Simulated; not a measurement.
# Ru2, a composed functional: a self-consistent calculation at fixed positions

Program: an electronic-structure code (development build), plane waves with its own PAW datasets. The system is an isolated atom, molecule or cluster in a periodic box.

## Input

Lengths are in Å, energies in eV and positions fractional. Keys for the starting density, mixing and convergence are left out.

```yaml
crystal:
  lattice:
    - [11.75156, 0.0, 0.0]
    - [0.0, 12.212203, 0.0]
    - [0.0, 0.0, 11.334463]
  atoms:
    - { symbol: Ru, position: [0.632407, 0.195552, 0.766278] }
    - { symbol: Ru, position: [0.572605, 0.49571, 0.794898] }
kpoints:
  mp_grid: { grid: [1, 1, 1], shift: [0.0, 0.0, 0.0] }
magnetization:
  spin_polarized: false
scf:
  occupations: { method: fermi_dirac }
  lower_state_search: "off"
hamiltonian:
  pseudopotentials: { kind: paw }
  xc:
    exchange: { pbe: { weight: 1.0, kappa: 0.858, mu: 0.1405 } }
    correlation: pbesol
basis:
  ecutwfc: 420
```

## Result

- Free energy: -11642.8229 eV per cell, -5821.4115 eV per atom (its zero depends on the PAW datasets)
- Energy extrapolated to zero smearing: -11642.2771 eV per cell
- Valence electrons: 32
- k-points at the start of the run: 1
- Spin: not polarised

Electrons near each atom are the smooth valence density's integral over a sphere (radii in Å: Ru 1.40). The spheres may overlap, only waves up to 11 Å⁻¹ are summed, and the values aren't ionic charges.

| Atom | Electrons |
|---|---|
| Ru 1 | 14.51 |
| Ru 2 | 14.51 |

Long-wave Fourier components of the smooth valence density, as its integral over the cell times exp(-iG·r), in electrons:

| h k l | d, Å | Re | Im |
|---|---|---|---|
| 0 1 0 | 12.212 | -10.3 | -15.1 |
| 1 0 0 | 11.752 | -24.2 | 18.2 |
| 0 0 1 | 11.335 | 5.84 | 30.0 |
| 1 1 0 | 8.468 | 20.6 | 6.95 |
| 1 -1 0 | 8.468 | -0.55 | -12.8 |
| 0 1 1 | 8.308 | 10.7 | -10.9 |
| 0 1 -1 | 8.308 | -18.0 | 7.78 |
| 1 0 1 | 8.158 | -21.8 | -19.7 |
| 1 0 -1 | 8.158 | 12.4 | 25.6 |
| 1 1 1 | 6.784 | -2.54 | 18.9 |
| 1 1 -1 | 6.784 | 11.2 | -19.6 |
| 1 -1 1 | 6.784 | 14.2 | -3.40 |
| 1 -1 -1 | 6.784 | -9.85 | -1.48 |
| 0 2 0 | 6.106 | 3.02 | -7.81 |

This state isn't known to be the ground state.
